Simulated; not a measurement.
# O4F4Re4, r2SCAN: a self-consistent calculation at fixed positions

Program: an electronic-structure code (development build), plane waves with its own PAW datasets. The cell is a known structure type with other elements put in, at an estimated volume. It was generated, and needn't be a real material.

## Input

Lengths are in Å, energies in eV and positions fractional. Keys for the starting density, mixing and convergence are left out.

```yaml
crystal:
  lattice:
    - [8.03220722, 0.0, 0.0]
    - [0.0, 3.71058508, 0.0]
    - [0.0, 0.0, 4.96343895]
  atoms:
    - { symbol: O, position: [0.0542, 0.75, 0.0903] }
    - { symbol: O, position: [0.4458, 0.25, 0.5903] }
    - { symbol: O, position: [0.5542, 0.75, 0.4097] }
    - { symbol: O, position: [0.9458, 0.25, 0.9097] }
    - { symbol: F, position: [0.2662, 0.25, 0.0473] }
    - { symbol: F, position: [0.2338, 0.75, 0.5473] }
    - { symbol: F, position: [0.7662, 0.25, 0.4527] }
    - { symbol: F, position: [0.7338, 0.75, 0.9527] }
    - { symbol: Re, position: [0.07071, 0.25, 0.21242] }
    - { symbol: Re, position: [0.42929, 0.75, 0.71242] }
    - { symbol: Re, position: [0.57071, 0.25, 0.28758] }
    - { symbol: Re, position: [0.92929, 0.75, 0.78758] }
kpoints:
  mp_grid: { grid: [3, 5, 4], shift: [0.5, 0.0, 0.0] }
magnetization:
  spin_polarized: false
scf:
  occupations: { method: fermi_dirac }
  lower_state_search: "off"
hamiltonian:
  pseudopotentials: { kind: paw }
  xc: r2scan
basis:
  ecutwfc: 500
```

## Result

- Free energy: -49018.8034 eV per cell, -4084.9003 eV per atom (its zero depends on the PAW datasets)
- Energy extrapolated to zero smearing: -49018.6808 eV per cell
- Valence electrons: 112
- k-points at the start of the run: 18
- Spin: not polarised

Electrons near each atom are the smooth valence density's integral over a sphere (radii in Å: O 0.95, F 0.96, Re 1.40). The spheres may overlap, only waves up to 11 Å⁻¹ are summed, and the values aren't ionic charges.

| Atom | Electrons |
|---|---|
| O 1 | 5.99 |
| O 2 | 5.99 |
| O 3 | 5.99 |
| O 4 | 5.99 |
| F 5 | 6.86 |
| F 6 | 6.86 |
| F 7 | 6.86 |
| F 8 | 6.86 |
| Re 9 | 14.67 |
| Re 10 | 14.67 |
| Re 11 | 14.67 |
| Re 12 | 14.67 |

Long-wave Fourier components of the smooth valence density, as its integral over the cell times exp(-iG·r), in electrons:

| h k l | d, Å | Re | Im |
|---|---|---|---|
| 1 0 1 | 4.222 | 22.9 | 0.00 |
| 1 0 -1 | 4.222 | 22.9 | 0.00 |
| 2 0 0 | 4.016 | 18.6 | 0.00 |
| 2 0 1 | 3.122 | -30.6 | 0.00 |
| 2 0 -1 | 3.122 | 30.6 | 0.00 |
| 0 1 1 | 2.972 | -28.0 | 0.00 |
| 0 1 -1 | 2.972 | 28.0 | 0.00 |
| 1 1 1 | 2.787 | -18.2 | 0.00 |
| 1 1 -1 | 2.787 | -18.2 | 0.00 |
| 1 -1 1 | 2.787 | 18.2 | 0.00 |
| 1 -1 -1 | 2.787 | 18.2 | 0.00 |
| 2 1 0 | 2.725 | -8.28 | 0.00 |
| 2 -1 0 | 2.725 | 8.28 | 0.00 |
| 0 0 2 | 2.482 | -0.54 | 0.00 |

This state isn't known to be the ground state.
